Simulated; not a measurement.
# Rh4Bi4, a composed functional: a self-consistent calculation at fixed positions

Program: an electronic-structure code (development build), plane waves with its own PAW datasets. The cell is strained, with displaced atoms. It was generated, and needn't be a real material.

## Input

Lengths are in Å, energies in eV and positions fractional. Keys for the starting density, mixing and convergence are left out.

```yaml
crystal:
  lattice:
    - [6.271085, 3.61153, -0.00149]
    - [-2.102041, 3.631758, 0.035036]
    - [-0.025262, 0.041375, 5.555861]
  atoms:
    - { symbol: Rh, position: [0.005005, 0.00813, 0.969306] }
    - { symbol: Rh, position: [0.478106, 0.426853, 0.002017] }
    - { symbol: Rh, position: [0.997434, 0.961414, 0.513423] }
    - { symbol: Rh, position: [0.490763, 0.499014, 0.492849] }
    - { symbol: Bi, position: [0.170199, 0.504874, 0.262887] }
    - { symbol: Bi, position: [0.666182, 0.007799, 0.25202] }
    - { symbol: Bi, position: [0.322197, 0.002994, 0.751807] }
    - { symbol: Bi, position: [0.820822, 0.48679, 0.734055] }
kpoints:
  mp_grid: { grid: [3, 4, 3], shift: [0.0, 0.0, 0.5] }
magnetization:
  spin_polarized: false
scf:
  occupations: { method: fermi_dirac }
  lower_state_search: "off"
hamiltonian:
  pseudopotentials: { kind: paw }
  xc: { exchange: { b88: 0.68, rpw86: 0.32 }, correlation: lda }
basis:
  ecutwfc: 420
```

## Result

- Free energy: -76124.7238 eV per cell, -9515.5905 eV per atom (its zero depends on the PAW datasets)
- Energy extrapolated to zero smearing: -76124.6370 eV per cell
- Valence electrons: 128
- k-points at the start of the run: 19
- Spin: not polarised

Electrons near each atom are the smooth valence density's integral over a sphere (radii in Å: Rh 1.40, Bi 1.40). The spheres may overlap, only waves up to 11 Å⁻¹ are summed, and the values aren't ionic charges.

| Atom | Electrons |
|---|---|
| Rh 1 | 16.42 |
| Rh 2 | 16.48 |
| Rh 3 | 16.50 |
| Rh 4 | 16.45 |
| Bi 5 | 13.00 |
| Bi 6 | 12.97 |
| Bi 7 | 13.08 |
| Bi 8 | 12.99 |

Long-wave Fourier components of the smooth valence density, as its integral over the cell times exp(-iG·r), in electrons:

| h k l | d, Å | Re | Im |
|---|---|---|---|
| 1 0 0 | 7.237 | -0.23 | -3.41 |
| 0 0 1 | 5.555 | -2.41 | 3.20 |
| 1 0 -1 | 4.407 | -0.89 | -6.86 |
| 1 0 1 | 4.406 | -1.07 | 2.54 |
| 0 1 0 | 4.196 | 1.00 | -4.75 |
| 1 -1 0 | 3.633 | 29.8 | -6.50 |
| 1 1 0 | 3.626 | 30.6 | 9.48 |
| 2 0 0 | 3.618 | 27.4 | 3.02 |
| 0 1 1 | 3.376 | 3.49 | -4.63 |
| 0 1 -1 | 3.321 | 2.39 | -12.4 |
| 1 -1 -1 | 3.062 | -27.8 | -4.82 |
| 1 1 1 | 3.057 | 27.9 | 5.04 |
| 2 0 -1 | 3.033 | 26.3 | 0.06 |
| 2 0 1 | 3.031 | -25.6 | 1.46 |

This state isn't known to be the ground state.
